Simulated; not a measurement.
# Ir3Se3, a composed functional: a self-consistent calculation at fixed positions

Program: an electronic-structure code (development build), plane waves with its own PAW datasets. The cell is a known structure type with other elements put in, at an estimated volume. It was generated, and needn't be a real material.

## Input

Lengths are in Å, energies in eV and positions fractional. Keys for the starting density, mixing and convergence are left out.

```yaml
crystal:
  lattice:
    - [5.254382, 3.033623, 1.147093]
    - [-5.254382, 3.033623, 1.147093]
    - [0.0, -6.067235, 1.147093]
  atoms:
    - { symbol: Ir, position: [0.00019, 0.26362, 0.00019] }
    - { symbol: Ir, position: [0.00019, 0.00019, 0.26362] }
    - { symbol: Ir, position: [0.26362, 0.00019, 0.00019] }
    - { symbol: Se, position: [0.7288, 0.3916, 0.7288] }
    - { symbol: Se, position: [0.7288, 0.7288, 0.3916] }
    - { symbol: Se, position: [0.3916, 0.7288, 0.7288] }
kpoints:
  mp_grid: { grid: [6, 6, 6], shift: [0.0, 0.0, 0.0] }
magnetization:
  spin_polarized: false
scf:
  occupations: { method: fermi_dirac }
  lower_state_search: "off"
hamiltonian:
  pseudopotentials: { kind: paw }
  xc: { exchange: r2scan, correlation: pbesol }
total_charge: -1
basis:
  ecutwfc: 500
```

## Result

- Free energy: -52321.9383 eV per cell, -8720.3231 eV per atom (its zero depends on the PAW datasets)
- Energy extrapolated to zero smearing: -52321.8945 eV per cell
- Valence electrons: 100
- k-points at the start of the run: 32
- Spin: not polarised

Electrons near each atom are the smooth valence density's integral over a sphere (radii in Å: Ir 1.40, Se 1.40). The spheres may overlap, only waves up to 11 Å⁻¹ are summed, and the values aren't ionic charges.

| Atom | Electrons |
|---|---|
| Ir 1 | 16.27 |
| Ir 2 | 16.27 |
| Ir 3 | 16.27 |
| Se 4 | 15.51 |
| Se 5 | 15.51 |
| Se 6 | 15.51 |

Long-wave Fourier components of the smooth valence density, as its integral over the cell times exp(-iG·r), in electrons:

| h k l | d, Å | Re | Im |
|---|---|---|---|
| 0 1 -1 | 5.254 | 11.2 | 0.00 |
| 1 0 -1 | 5.254 | 11.2 | 0.00 |
| 1 -1 0 | 5.254 | 11.2 | 0.00 |
| 0 1 0 | 3.219 | 8.71 | 4.66 |
| 1 0 0 | 3.219 | 8.71 | 4.66 |
| 0 0 1 | 3.219 | 8.71 | 4.66 |
| 1 1 -2 | 3.034 | -28.0 | 6.46 |
| 1 -2 1 | 3.034 | -28.0 | 6.46 |
| 2 -1 -1 | 3.034 | -28.0 | -6.46 |
| 1 1 -1 | 2.745 | -8.81 | -26.1 |
| 1 -1 1 | 2.745 | -8.81 | -26.1 |
| 1 -1 -1 | 2.745 | -8.81 | 26.1 |
| 0 2 -2 | 2.627 | -7.56 | 0.00 |
| 2 0 -2 | 2.627 | -7.56 | 0.00 |

This state isn't known to be the ground state.
